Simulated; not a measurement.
# GdGa2V2Pd4, PBE: a self-consistent calculation at fixed positions

Program: an electronic-structure code (development build), plane waves with its own PAW datasets. The cell is a stack of two films. It was generated, and needn't be a real material.

## Input

Lengths are in Å, energies in eV and positions fractional. Keys for the starting density, mixing and convergence are left out.

```yaml
crystal:
  lattice:
    - [4.013934, -0.000637, 0.012654]
    - [-2.006325, -3.982134, -0.023603]
    - [0.031519, 0.042863, 9.875257]
  atoms:
    - { symbol: Gd, position: [0.301629, 0.567703, 0.096306] }
    - { symbol: Ga, position: [0.943104, 0.932814, 0.299638] }
    - { symbol: Ga, position: [0.646788, 0.286463, 0.286238] }
    - { symbol: V, position: [0.223138, 0.29424, 0.49088] }
    - { symbol: V, position: [0.301664, 0.539211, 0.750807] }
    - { symbol: Pd, position: [0.649032, 0.126236, 0.658238] }
    - { symbol: Pd, position: [0.738153, 0.297982, 0.931622] }
    - { symbol: Pd, position: [0.914653, 0.645132, 0.55579] }
    - { symbol: Pd, position: [0.044993, 0.904447, 0.85059] }
kpoints:
  mp_grid: { grid: [5, 5, 2], shift: [0.5, 0.0, 0.0] }
magnetization:
  spin_polarized: false
scf:
  occupations: { method: gaussian, width: 0.2306 }
  lower_state_search: "off"
hamiltonian:
  pseudopotentials: { kind: paw }
  xc: pbe
basis:
  ecutwfc: 420
```

## Result

- Free energy: -50607.6582 eV per cell, -5623.0731 eV per atom (its zero depends on the PAW datasets)
- Energy extrapolated to zero smearing: -50607.1758 eV per cell
- Valence electrons: 142
- k-points at the start of the run: 26
- Spin: not polarised

Electrons near each atom are the smooth valence density's integral over a sphere (radii in Å: Gd 1.40, Ga 1.40, V 1.40, Pd 1.40). The spheres may overlap, only waves up to 11 Å⁻¹ are summed, and the values aren't ionic charges.

| Atom | Electrons |
|---|---|
| Gd 1 | 15.91 |
| Ga 2 | 12.31 |
| Ga 3 | 12.26 |
| V 4 | 12.25 |
| V 5 | 12.19 |
| Pd 6 | 17.59 |
| Pd 7 | 17.46 |
| Pd 8 | 17.58 |
| Pd 9 | 17.42 |

Long-wave Fourier components of the smooth valence density, as its integral over the cell times exp(-iG·r), in electrons:

| h k l | d, Å | Re | Im |
|---|---|---|---|
| 0 0 1 | 9.875 | -4.75 | 19.5 |
| 0 0 2 | 4.937 | -3.24 | 1.68 |
| 0 1 0 | 3.982 | -8.24 | -12.0 |
| 0 1 -1 | 3.704 | -1.52 | -0.75 |
| 0 1 1 | 3.682 | -5.54 | 5.48 |
| 1 0 0 | 3.585 | 13.3 | 8.77 |
| 1 -1 0 | 3.584 | -7.03 | -9.19 |
| 1 -1 1 | 3.379 | -5.72 | -3.53 |
| 1 0 1 | 3.372 | -6.38 | -2.01 |
| 1 0 -1 | 3.368 | -5.13 | -8.23 |
| 1 -1 -1 | 3.359 | -10.8 | 19.9 |
| 0 0 3 | 3.292 | -0.11 | 20.5 |
| 0 1 -2 | 3.113 | -24.2 | -19.2 |
| 0 1 2 | 3.087 | -9.42 | 14.3 |

This state isn't known to be the ground state.
